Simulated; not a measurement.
# Ba4Ge2Ga2N2Br, r2SCAN: a self-consistent calculation at fixed positions

Program: an electronic-structure code (development build), plane waves with its own PAW datasets. The cell is a crystal's, with a point defect. It was generated, and needn't be a real material.

## Input

Lengths are in Å, energies in eV and positions fractional. Keys for the starting density, mixing and convergence are left out.

```yaml
crystal:
  lattice:
    - [7.519134, -0.050484, -0.015193]
    - [-0.02932, 4.354294, -0.002251]
    - [-3.143078, 0.016266, 9.203368]
  atoms:
    - { symbol: Ba, position: [0.799976, 0.229288, 0.0407] }
    - { symbol: Ba, position: [0.196007, 0.721212, 0.956006] }
    - { symbol: Ba, position: [0.832064, 0.26987, 0.637067] }
    - { symbol: Ba, position: [0.182331, 0.765313, 0.39067] }
    - { symbol: Ge, position: [0.354681, 0.259051, 0.707732] }
    - { symbol: Ge, position: [0.647258, 0.742391, 0.308684] }
    - { symbol: Ga, position: [0.439351, 0.208786, 0.234518] }
    - { symbol: Ga, position: [0.551443, 0.78065, 0.757198] }
    - { symbol: "N", position: [0.164625, 0.307635, 0.191254] }
    - { symbol: "N", position: [0.850211, 0.711583, 0.852382] }
    - { symbol: Br, position: [0.138524, 0.745135, 0.675985] }
kpoints:
  mp_grid: { grid: [3, 4, 2], shift: [0.0, 0.0, 0.0] }
magnetization:
  spin_polarized: false
scf:
  occupations: { method: fermi_dirac, width: 0.0179 }
  lower_state_search: "off"
hamiltonian:
  pseudopotentials: { kind: paw }
  xc: r2scan
total_charge: -1
basis:
  ecutwfc: 500
```

## Result

- Free energy: -43603.6486 eV per cell, -3963.9681 eV per atom (its zero depends on the PAW datasets)
- Energy extrapolated to zero smearing: -43603.6468 eV per cell
- Valence electrons: 112
- k-points at the start of the run: 14
- Spin: not polarised

Electrons near each atom are the smooth valence density's integral over a sphere (radii in Å: Ba 1.40, Ge 1.40, Ga 1.40, N 1.02, Br 1.40). The spheres may overlap, only waves up to 11 Å⁻¹ are summed, and the values aren't ionic charges.

| Atom | Electrons |
|---|---|
| Ba 1 | 7.40 |
| Ba 2 | 7.55 |
| Ba 3 | 7.40 |
| Ba 4 | 7.42 |
| Ge 5 | 13.02 |
| Ge 6 | 12.84 |
| Ga 7 | 12.11 |
| Ga 8 | 12.12 |
| N 9 | 4.67 |
| N 10 | 4.69 |
| Br 11 | 6.50 |

Long-wave Fourier components of the smooth valence density, as its integral over the cell times exp(-iG·r), in electrons:

| h k l | d, Å | Re | Im |
|---|---|---|---|
| 0 0 1 | 9.197 | -0.30 | 6.75 |
| 1 0 0 | 7.110 | -17.0 | -5.63 |
| 1 0 -1 | 6.795 | 1.45 | -1.00 |
| 1 0 1 | 4.906 | 6.73 | 5.35 |
| 1 0 -2 | 4.604 | 35.7 | 5.85 |
| 0 0 2 | 4.598 | -37.3 | -1.55 |
| 0 1 0 | 4.354 | 0.36 | 5.10 |
| 0 1 -1 | 3.937 | 4.56 | -1.65 |
| 0 1 1 | 3.934 | -5.83 | -4.71 |
| 2 0 -1 | 3.751 | 12.4 | 2.80 |
| 1 -1 0 | 3.735 | 4.99 | -1.77 |
| 1 1 0 | 3.692 | -15.3 | 3.30 |
| 1 -1 -1 | 3.686 | -1.69 | 4.74 |
| 1 1 -1 | 3.647 | 0.59 | -1.57 |

This state isn't known to be the ground state.
